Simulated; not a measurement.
# I4, a composed functional: a self-consistent calculation at fixed positions

Program: an electronic-structure code (development build), plane waves with its own PAW datasets. The cell is a known structure type with other elements put in, at an estimated volume. It was generated, and needn't be a real material.

## Input

Lengths are in Å, energies in eV and positions fractional. Keys for the starting density, mixing and convergence are left out.

```yaml
crystal:
  lattice:
    - [3.73621, 2.544317, 0.0]
    - [3.73621, -2.544317, 0.0]
    - [0.0, 0.0, -9.854281]
  atoms:
    - { symbol: I, position: [0.1381, 0.8619, 0.8891] }
    - { symbol: I, position: [0.3619, 0.6381, 0.3891] }
    - { symbol: I, position: [0.8619, 0.1381, 0.1109] }
    - { symbol: I, position: [0.6381, 0.3619, 0.6109] }
kpoints:
  mp_grid: { grid: [3, 3, 1], shift: [0, 0, 0] }
magnetization:
  spin_polarized: false
scf:
  occupations: { method: fermi_dirac }
hamiltonian:
  pseudopotentials: { kind: paw }
  xc: { exchange: pbesol, correlation: pbesol, exx: { coeff: 0.29 } }
basis:
  ecutwfc: 420
```

## Result

The hybrid ran on the mesh above. Its free energy and density were then corrected to a 4×4×2 mesh, by adding the change that a PBEsol run showed between the two meshes.

- Free energy: -29851.4947 eV per cell, -7462.8737 eV per atom (its zero depends on the PAW datasets)
- Valence electrons: 68
- k-points at the start of the run: 4
- Spin: not polarised

Electrons near each atom are the smooth valence density's integral over a sphere (radii in Å: I 1.40). The spheres may overlap, only waves up to 11 Å⁻¹ are summed, and the values aren't ionic charges.

| Atom | Electrons |
|---|---|
| I 1 | 15.05 |
| I 2 | 15.05 |
| I 3 | 15.05 |
| I 4 | 15.05 |

Long-wave Fourier components of the smooth valence density, as its integral over the cell times exp(-iG·r), in electrons:

| h k l | d, Å | Re | Im |
|---|---|---|---|
| 0 0 2 | 4.927 | 9.70 | 0.00 |
| 0 1 1 | 3.868 | 23.9 | 0.00 |
| 0 1 -1 | 3.868 | 23.9 | 0.00 |
| 1 0 1 | 3.868 | 23.9 | 0.00 |
| 1 0 -1 | 3.868 | 23.9 | 0.00 |
| 1 1 0 | 3.736 | 46.9 | 0.00 |
| 0 1 2 | 3.199 | -31.9 | 0.00 |
| 0 1 -2 | 3.199 | 31.9 | 0.00 |
| 1 0 2 | 3.199 | 31.9 | 0.00 |
| 1 0 -2 | 3.199 | -31.9 | 0.00 |
| 1 1 2 | 2.977 | 7.17 | 0.00 |
| 1 1 -2 | 2.977 | 7.17 | 0.00 |
| 0 1 3 | 2.589 | -11.6 | 0.00 |
| 0 1 -3 | 2.589 | -11.6 | 0.00 |

This state isn't known to be the ground state.
